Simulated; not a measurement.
# P4Pd4Sr2, LDA: a self-consistent calculation at fixed positions

Program: an electronic-structure code (development build), plane waves with its own PAW datasets. The cell is a slab in vacuum. It was generated, and needn't be a real material.

## Input

Lengths are in Å, energies in eV and positions fractional. Keys for the starting density, mixing and convergence are left out.

```yaml
crystal:
  lattice:
    - [4.331321, 0.0, 0.0]
    - [0.048204, -4.36645, 0.0]
    - [0.0, 0.0, 25.52149338]
  atoms:
    - { symbol: P, position: [0.811659, 0.159828, 0.48009092] }
    - { symbol: P, position: [0.347097, 0.717558, 0.66694739] }
    - { symbol: P, position: [0.78202, 0.220844, 0.38757261] }
    - { symbol: P, position: [0.375081, 0.696805, 0.58559526] }
    - { symbol: Pd, position: [0.328834, 0.18766, 0.33486292] }
    - { symbol: Pd, position: [0.849027, 0.681281, 0.53481293] }
    - { symbol: Pd, position: [0.790975, 0.719888, 0.33305261] }
    - { symbol: Pd, position: [0.367317, 0.195041, 0.53102758] }
    - { symbol: Sr, position: [0.326709, 0.691728, 0.43214804] }
    - { symbol: Sr, position: [0.811989, 0.181456, 0.62902797] }
kpoints:
  mp_grid: { grid: [4, 4, 1], shift: [0.5, 0.5, 0.0] }
magnetization:
  spin_polarized: false
scf:
  occupations: { method: fermi_dirac }
  lower_state_search: "off"
hamiltonian:
  pseudopotentials: { kind: paw }
  xc: lda
efield:
  axis: 3
  dipole_correction: true
basis:
  ecutwfc: 420
```

## Result

- Free energy: -37175.2532 eV per cell, -3717.5253 eV per atom (its zero depends on the PAW datasets)
- Energy extrapolated to zero smearing: -37175.1674 eV per cell
- Valence electrons: 112
- k-points at the start of the run: 8
- Spin: not polarised

Electrons near each atom are the smooth valence density's integral over a sphere (radii in Å: P 1.39, Pd 1.40, Sr 1.40). The spheres may overlap, only waves up to 11 Å⁻¹ are summed, and the values aren't ionic charges.

| Atom | Electrons |
|---|---|
| P 1 | 4.62 |
| P 2 | 4.52 |
| P 3 | 4.53 |
| P 4 | 4.82 |
| Pd 5 | 17.13 |
| Pd 6 | 17.35 |
| Pd 7 | 17.08 |
| Pd 8 | 17.38 |
| Sr 9 | 8.06 |
| Sr 10 | 8.06 |

Long-wave Fourier components of the smooth valence density, as its integral over the cell times exp(-iG·r), in electrons:

| h k l | d, Å | Re | Im |
|---|---|---|---|
| 0 0 1 | 25.521 | -84.1 | -17.5 |
| 0 0 2 | 12.761 | 25.7 | 11.7 |
| 0 0 3 | 8.507 | 13.3 | 15.6 |
| 0 0 4 | 6.380 | -8.35 | -39.6 |
| 0 0 5 | 5.104 | -20.3 | 39.1 |
| 0 1 0 | 4.367 | 2.59 | 1.03 |
| 1 0 0 | 4.331 | -7.32 | 3.59 |
| 0 1 1 | 4.304 | 0.07 | -1.88 |
| 0 1 -1 | 4.304 | -2.00 | 1.00 |
| 1 0 1 | 4.270 | 4.66 | 0.27 |
| 1 0 -1 | 4.270 | 5.65 | -4.80 |
| 0 0 6 | 4.254 | 34.4 | -18.3 |
| 0 1 2 | 4.131 | -4.36 | 0.80 |
| 0 1 -2 | 4.131 | -0.34 | -1.29 |

This state isn't known to be the ground state.
